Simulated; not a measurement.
# Sr4Fe2F2O6, r2SCAN: a self-consistent calculation at fixed positions

Program: an electronic-structure code (development build), plane waves with its own PAW datasets. The cell is strained, with displaced atoms. It was generated, and needn't be a real material.

## Input

Lengths are in Å, energies in eV and positions fractional. Keys for the starting density, mixing and convergence are left out.

```yaml
crystal:
  lattice:
    - [3.780559, 0.051753, 0.09446]
    - [0.051753, 3.847294, 0.025139]
    - [0.321868, 0.08566, 12.897131]
  atoms:
    - { symbol: Sr, position: [0.248203, 0.259427, 0.123075] }
    - { symbol: Sr, position: [0.756922, 0.751316, 0.879426] }
    - { symbol: Sr, position: [0.229223, 0.234262, 0.391835] }
    - { symbol: Sr, position: [0.716061, 0.776865, 0.60299] }
    - { symbol: Fe, position: [0.756639, 0.756695, 0.27117] }
    - { symbol: Fe, position: [0.266853, 0.22284, 0.723292] }
    - { symbol: F, position: [0.742006, 0.743698, 0.067641] }
    - { symbol: F, position: [0.216302, 0.246267, 0.934708] }
    - { symbol: O, position: [0.233567, 0.73687, 0.244998] }
    - { symbol: O, position: [0.70584, 0.231684, 0.250137] }
    - { symbol: O, position: [0.764474, 0.262238, 0.756614] }
    - { symbol: O, position: [0.242348, 0.775979, 0.763824] }
    - { symbol: O, position: [0.762619, 0.726658, 0.423347] }
    - { symbol: O, position: [0.262756, 0.23763, 0.583078] }
kpoints:
  mp_grid: { grid: [5, 5, 2], shift: [0.0, 0.5, 0.5] }
magnetization:
  spin_polarized: false
scf:
  occupations: { method: gaussian, width: 0.0225 }
  lower_state_search: "off"
hamiltonian:
  pseudopotentials: { kind: paw }
  xc: r2scan
basis:
  ecutwfc: 500
```

## Result

- Free energy: -28237.4962 eV per cell, -2016.9640 eV per atom (its zero depends on the PAW datasets)
- Energy extrapolated to zero smearing: -28237.4932 eV per cell
- Valence electrons: 122
- k-points at the start of the run: 25
- Spin: not polarised

Electrons near each atom are the smooth valence density's integral over a sphere (radii in Å: Sr 1.40, Fe 1.40, F 0.96, O 0.95). The spheres may overlap, only waves up to 11 Å⁻¹ are summed, and the values aren't ionic charges.

| Atom | Electrons |
|---|---|
| Sr 1 | 8.12 |
| Sr 2 | 8.15 |
| Sr 3 | 8.12 |
| Sr 4 | 8.15 |
| Fe 5 | 16.57 |
| Fe 6 | 16.75 |
| F 7 | 6.72 |
| F 8 | 6.72 |
| O 9 | 5.77 |
| O 10 | 5.76 |
| O 11 | 5.72 |
| O 12 | 5.76 |
| O 13 | 5.67 |
| O 14 | 5.71 |

Long-wave Fourier components of the smooth valence density, as its integral over the cell times exp(-iG·r), in electrons:

| h k l | d, Å | Re | Im |
|---|---|---|---|
| 0 0 1 | 12.884 | -2.80 | -0.34 |
| 0 0 2 | 6.442 | -31.0 | -0.04 |
| 0 0 3 | 4.295 | 8.87 | 1.19 |
| 0 1 0 | 3.846 | 4.15 | 0.12 |
| 1 0 0 | 3.776 | -0.16 | -0.02 |
| 0 1 1 | 3.698 | 17.6 | 3.71 |
| 1 0 1 | 3.673 | 20.8 | -1.12 |
| 0 1 -1 | 3.673 | -20.8 | -2.37 |
| 1 0 -1 | 3.576 | -17.4 | 1.07 |
| 1 0 2 | 3.331 | -5.68 | 4.85 |
| 0 1 2 | 3.320 | -10.0 | -0.69 |
| 0 1 -2 | 3.285 | 4.17 | 1.36 |
| 0 0 4 | 3.221 | 13.7 | -0.30 |
| 1 0 -2 | 3.189 | 8.30 | -3.63 |

This state isn't known to be the ground state.
